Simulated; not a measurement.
# HoC2, r2SCAN: a self-consistent calculation at fixed positions

Program: an electronic-structure code (development build), plane waves with its own PAW datasets. The cell is disordered. It was generated, and needn't be a real material.

## Input

Lengths are in Å, energies in eV and positions fractional. Keys for the starting density, mixing and convergence are left out.

```yaml
crystal:
  lattice:
    - [3.493811, 0.086071, 0.167151]
    - [0.040573, 3.957913, -0.331246]
    - [-0.321496, 0.298134, 3.248119]
  atoms:
    - { symbol: Ho, position: [0.48151, 0.427641, 0.122486] }
    - { symbol: C, position: [0.998578, 0.957013, 0.136857] }
    - { symbol: C, position: [0.314559, 0.912316, 0.599434] }
kpoints:
  mp_grid: { grid: [5, 5, 6], shift: [0.5, 0.5, 0.0] }
magnetization:
  spin_polarized: false
scf:
  occupations: { method: gaussian, width: 0.0168 }
  lower_state_search: standard
hamiltonian:
  pseudopotentials: { kind: paw }
  xc: r2scan
basis:
  ecutwfc: 500
```

## Result

- Free energy: -11827.7797 eV per cell, -3942.5932 eV per atom (its zero depends on the PAW datasets)
- Energy extrapolated to zero smearing: -11827.7782 eV per cell
- Valence electrons: 29
- k-points at the start of the run: 76
- Spin: not polarised

Electrons near each atom are the smooth valence density's integral over a sphere (radii in Å: Ho 1.40, C 1.06). The spheres may overlap, only waves up to 11 Å⁻¹ are summed, and the values aren't ionic charges.

| Atom | Electrons |
|---|---|
| Ho 1 | 18.93 |
| C 2 | 3.44 |
| C 3 | 3.42 |

Long-wave Fourier components of the smooth valence density, as the integral over the cell of the density times exp(-iG·r), in electrons:

| h k l | d, Å | Re | Im |
|---|---|---|---|
| 0 1 0 | 3.970 | -8.85 | -4.61 |
| 1 0 0 | 3.493 | -13.2 | -4.11 |
| 0 0 1 | 3.274 | 9.92 | -10.4 |
| 1 1 0 | 2.664 | 12.6 | 5.40 |
| 1 -1 0 | 2.583 | 11.7 | -5.36 |
| 0 1 1 | 2.536 | -11.6 | 2.79 |
| 0 1 -1 | 2.515 | -3.84 | -11.2 |
| 1 0 -1 | 2.449 | -6.53 | -5.80 |
| 1 0 1 | 2.333 | -6.23 | 6.31 |
| 1 1 -1 | 2.099 | 1.97 | 11.7 |
| 1 -1 -1 | 2.070 | 10.3 | 5.88 |
| 1 1 1 | 2.035 | 10.9 | -1.55 |
| 1 -1 1 | 1.988 | 5.66 | -9.32 |
| 0 2 0 | 1.985 | 6.85 | 8.53 |

This state isn't known to be the ground state. Spin polarisation was switched off, and a magnetic state may lie much lower.
